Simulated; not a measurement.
# PrZn, PBE: a self-consistent calculation at fixed positions

Program: an electronic-structure code (development build), plane waves with its own PAW datasets. The cell is a known structure type with other elements put in, then strained and with its atoms displaced. It was generated, and needn't be a real material.

## Input

Lengths are in Å, energies in eV and positions fractional. Keys for the starting density, mixing and convergence are left out.

```yaml
crystal:
  lattice:
    - [3.652177, -0.01099, -0.027185]
    - [-0.01099, 3.647161, 0.012739]
    - [-0.027185, 0.012739, 3.611203]
  atoms:
    - { symbol: Pr, position: [0.47585, 0.45716, 0.495654] }
    - { symbol: Zn, position: [0.972308, 0.979233, 0.995133] }
kpoints:
  mp_grid: { grid: [5, 5, 5], shift: [0.5, 0.5, 0.0] }
magnetization:
  spin_polarized: false
scf:
  occupations: { method: fermi_dirac }
  lower_state_search: "off"
hamiltonian:
  pseudopotentials: { kind: paw }
  xc: pbe
basis:
  ecutwfc: 420
```

## Result

- Free energy: -10253.6158 eV per cell, -5126.8079 eV per atom (its zero depends on the PAW datasets)
- Energy extrapolated to zero smearing: -10253.3969 eV per cell
- Valence electrons: 25
- k-points at the start of the run: 63
- Spin: not polarised

Electrons near each atom are the smooth valence density's integral over a sphere (radii in Å: Pr 1.40, Zn 1.40). The spheres may overlap, only waves up to 11 Å⁻¹ are summed, and the values aren't ionic charges.

| Atom | Electrons |
|---|---|
| Pr 1 | 10.50 |
| Zn 2 | 11.22 |

Long-wave Fourier components of the smooth valence density, as its integral over the cell times exp(-iG·r), in electrons:

| h k l | d, Å | Re | Im |
|---|---|---|---|
| 1 0 0 | 3.652 | 2.18 | 0.55 |
| 0 1 0 | 3.647 | 2.42 | -0.68 |
| 0 0 1 | 3.611 | 2.28 | 0.09 |
| 1 -1 0 | 2.588 | 12.0 | -0.18 |
| 1 0 -1 | 2.587 | 12.0 | 1.64 |
| 0 1 1 | 2.575 | 11.7 | 2.50 |
| 1 1 0 | 2.573 | 11.3 | 4.07 |
| 0 1 -1 | 2.557 | 11.8 | 1.79 |
| 1 0 1 | 2.549 | 11.7 | 2.31 |
| 1 -1 -1 | 2.119 | 3.69 | 0.51 |
| 1 1 -1 | 2.101 | 3.66 | 0.67 |
| 1 1 1 | 2.090 | 3.61 | 0.92 |
| 1 -1 1 | 2.088 | 3.69 | 0.74 |
| 2 0 0 | 1.826 | 7.22 | 2.53 |

This state isn't known to be the ground state.
